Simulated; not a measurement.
# Li16S8, r2SCAN: a self-consistent calculation at fixed positions

Program: an electronic-structure code (development build), plane waves with its own PAW datasets. The cell is a crystal's, with a point defect. It was generated, and needn't be a real material.

## Input

Lengths are in Å, energies in eV and positions fractional. Keys for the starting density, mixing and convergence are left out.

```yaml
crystal:
  lattice:
    - [-5.631377, 2.683937, 2.858439]
    - [2.71803, -2.712122, 5.549747]
    - [5.721634, 5.602198, -0.05381]
  atoms:
    - { symbol: Li, position: [0.074549, 0.173298, 0.277228] }
    - { symbol: Li, position: [0.124278, 0.197394, 0.799655] }
    - { symbol: Li, position: [0.169571, 0.691019, 0.049583] }
    - { symbol: Li, position: [0.103285, 0.696457, 0.535533] }
    - { symbol: Li, position: [0.633771, 0.92883, 0.396851] }
    - { symbol: Li, position: [0.596628, 0.923008, 0.912872] }
    - { symbol: Li, position: [0.639814, 0.460765, 0.64718] }
    - { symbol: Li, position: [0.617705, 0.454569, 0.159029] }
    - { symbol: Li, position: [0.395501, 0.573527, 0.85666] }
    - { symbol: Li, position: [0.375221, 0.58263, 0.349411] }
    - { symbol: Li, position: [0.349054, 0.064512, 0.055478] }
    - { symbol: S, position: [0.359979, 0.028774, 0.619868] }
    - { symbol: Li, position: [0.869306, 0.305315, 0.481732] }
    - { symbol: Li, position: [0.903461, 0.289707, 0.982808] }
    - { symbol: Li, position: [0.88184, 0.832775, 0.203347] }
    - { symbol: Li, position: [0.882639, 0.79972, 0.749827] }
    - { symbol: S, position: [0.002395, 0.021709, 0.016981] }
    - { symbol: S, position: [0.987642, 0.020224, 0.507779] }
    - { symbol: Li, position: [0.020057, 0.501378, 0.745495] }
    - { symbol: S, position: [0.001228, 0.500515, 0.243175] }
    - { symbol: S, position: [0.510226, 0.741314, 0.114756] }
    - { symbol: S, position: [0.471151, 0.741168, 0.609113] }
    - { symbol: S, position: [0.509447, 0.266309, 0.39939] }
    - { symbol: S, position: [0.474715, 0.263589, 0.855335] }
kpoints:
  mp_grid: { grid: [3, 3, 3], shift: [0.0, 0.5, 0.5] }
magnetization:
  spin_polarized: false
scf:
  occupations: { method: fermi_dirac }
  lower_state_search: "off"
hamiltonian:
  pseudopotentials: { kind: paw }
  xc: r2scan
basis:
  ecutwfc: 500
```

## Result

- Free energy: -10547.5631 eV per cell, -439.4818 eV per atom (its zero depends on the PAW datasets)
- Energy extrapolated to zero smearing: -10547.4665 eV per cell
- Valence electrons: 96
- k-points at the start of the run: 14
- Spin: not polarised

Electrons near each atom are the smooth valence density's integral over a sphere (radii in Å: Li 1.40, S 1.32). The spheres may overlap, only waves up to 11 Å⁻¹ are summed, and the values aren't ionic charges.

| Atom | Electrons |
|---|---|
| Li 1 | 3.20 |
| Li 2 | 3.08 |
| Li 3 | 3.00 |
| Li 4 | 2.95 |
| Li 5 | 2.95 |
| Li 6 | 3.04 |
| Li 7 | 3.07 |
| Li 8 | 3.08 |
| Li 9 | 3.26 |
| Li 10 | 3.14 |
| Li 11 | 2.95 |
| S 12 | 5.43 |
| Li 13 | 3.14 |
| Li 14 | 3.27 |
| Li 15 | 3.05 |
| Li 16 | 2.75 |
| S 17 | 5.57 |
| S 18 | 5.51 |
| Li 19 | 2.84 |
| S 20 | 5.43 |
| S 21 | 5.57 |
| S 22 | 5.53 |
| S 23 | 5.40 |
| S 24 | 5.48 |

Long-wave Fourier components of the smooth valence density, as its integral over the cell times exp(-iG·r), in electrons:

| h k l | d, Å | Re | Im |
|---|---|---|---|
| 0 0 1 | 7.590 | -1.27 | -0.10 |
| 0 1 0 | 6.670 | 4.02 | -0.09 |
| 1 0 0 | 6.435 | -3.29 | -3.30 |
| 1 0 -1 | 5.928 | -2.26 | 4.49 |
| 0 1 -1 | 5.133 | -1.72 | -2.82 |
| 1 -1 0 | 5.030 | 2.94 | 1.57 |
| 0 1 1 | 4.896 | 0.59 | 4.17 |
| 1 -1 -1 | 4.678 | -0.62 | 1.91 |
| 1 1 0 | 4.314 | 3.76 | -4.50 |
| 1 0 1 | 4.281 | 4.55 | -5.24 |
| 1 1 -1 | 4.220 | -2.08 | 0.64 |
| 1 0 -2 | 3.850 | 0.50 | 1.09 |
| 1 -1 1 | 3.833 | 6.14 | 2.87 |
| 0 0 2 | 3.795 | 4.01 | -2.93 |

This state isn't known to be the ground state.
